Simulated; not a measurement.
# Cs3Se2O8H, PBE: a self-consistent calculation at fixed positions

Program: an electronic-structure code (development build), plane waves with its own PAW datasets. The cell is a slab in vacuum. It was generated, and needn't be a real material.

## Input

Lengths are in Å, energies in eV and positions fractional. Keys for the starting density, mixing and convergence are left out.

```yaml
crystal:
  lattice:
    - [10.732399, 0.0, 0.0]
    - [-0.10347, -6.296297, 0.0]
    - [0.0, 0.0, 14.533041]
  atoms:
    - { symbol: Cs, position: [0.699263, 0.429342, 0.233746] }
    - { symbol: Cs, position: [0.363998, 0.429015, 0.020482] }
    - { symbol: Cs, position: [0.375636, 0.940245, 0.184306] }
    - { symbol: Se, position: [0.692819, 0.966182, 0.059252] }
    - { symbol: Se, position: [0.054905, 0.413345, 0.14527] }
    - { symbol: O, position: [0.999842, 0.418251, 0.24107] }
    - { symbol: O, position: [0.60011, 0.16146, 0.071852] }
    - { symbol: O, position: [0.406024, 0.435431, 0.224577] }
    - { symbol: O, position: [0.143112, 0.220617, 0.131333] }
    - { symbol: O, position: [0.820904, 0.006908, 0.12506] }
    - { symbol: O, position: [0.919275, 0.359662, 0.078034] }
    - { symbol: O, position: [0.620245, 0.735237, 0.086558] }
    - { symbol: O, position: [0.116469, 0.635519, 0.113338] }
    - { symbol: H, position: [0.868343, 0.183058, 0.103224] }
kpoints:
  mp_grid: { grid: [2, 3, 1], shift: [0.5, 0.5, 0.0] }
magnetization:
  spin_polarized: false
scf:
  occupations: { method: fermi_dirac }
  lower_state_search: "off"
hamiltonian:
  pseudopotentials: { kind: paw }
  xc: pbe
basis:
  ecutwfc: 420
```

## Result

- Free energy: -32496.9738 eV per cell, -2321.2124 eV per atom (its zero depends on the PAW datasets)
- Energy extrapolated to zero smearing: -32496.7464 eV per cell
- Valence electrons: 108
- k-points at the start of the run: 3
- Spin: not polarised

Electrons near each atom are the smooth valence density's integral over a sphere (radii in Å: Cs 1.40, Se 1.40, O 0.95, H 0.66). The spheres may overlap, only waves up to 11 Å⁻¹ are summed, and the values aren't ionic charges.

| Atom | Electrons |
|---|---|
| Cs 1 | 6.68 |
| Cs 2 | 6.68 |
| Cs 3 | 6.68 |
| Se 4 | 17.25 |
| Se 5 | 19.03 |
| O 6 | 5.95 |
| O 7 | 5.80 |
| O 8 | 5.28 |
| O 9 | 5.87 |
| O 10 | 5.76 |
| O 11 | 5.69 |
| O 12 | 5.68 |
| O 13 | 5.79 |
| H 14 | 0.72 |

Long-wave Fourier components of the smooth valence density, as its integral over the cell times exp(-iG·r), in electrons:

| h k l | d, Å | Re | Im |
|---|---|---|---|
| 0 0 1 | 14.533 | 67.4 | -68.9 |
| 1 0 0 | 10.731 | 4.18 | 9.59 |
| 1 0 1 | 8.633 | 2.92 | 1.60 |
| 1 0 -1 | 8.633 | -1.71 | 17.9 |
| 0 0 2 | 7.266 | 0.91 | -67.9 |
| 0 1 0 | 6.296 | -12.5 | -18.6 |
| 1 0 2 | 6.017 | -2.85 | 0.69 |
| 1 0 -2 | 6.017 | -14.3 | 22.6 |
| 0 1 1 | 5.777 | -12.2 | 5.07 |
| 0 1 -1 | 5.777 | 15.3 | -22.7 |
| 1 -1 0 | 5.470 | -15.4 | 33.1 |
| 1 1 0 | 5.392 | -23.3 | 8.42 |
| 2 0 0 | 5.365 | 3.30 | -16.1 |
| 1 -1 1 | 5.119 | 8.09 | 40.9 |

This state isn't known to be the ground state.
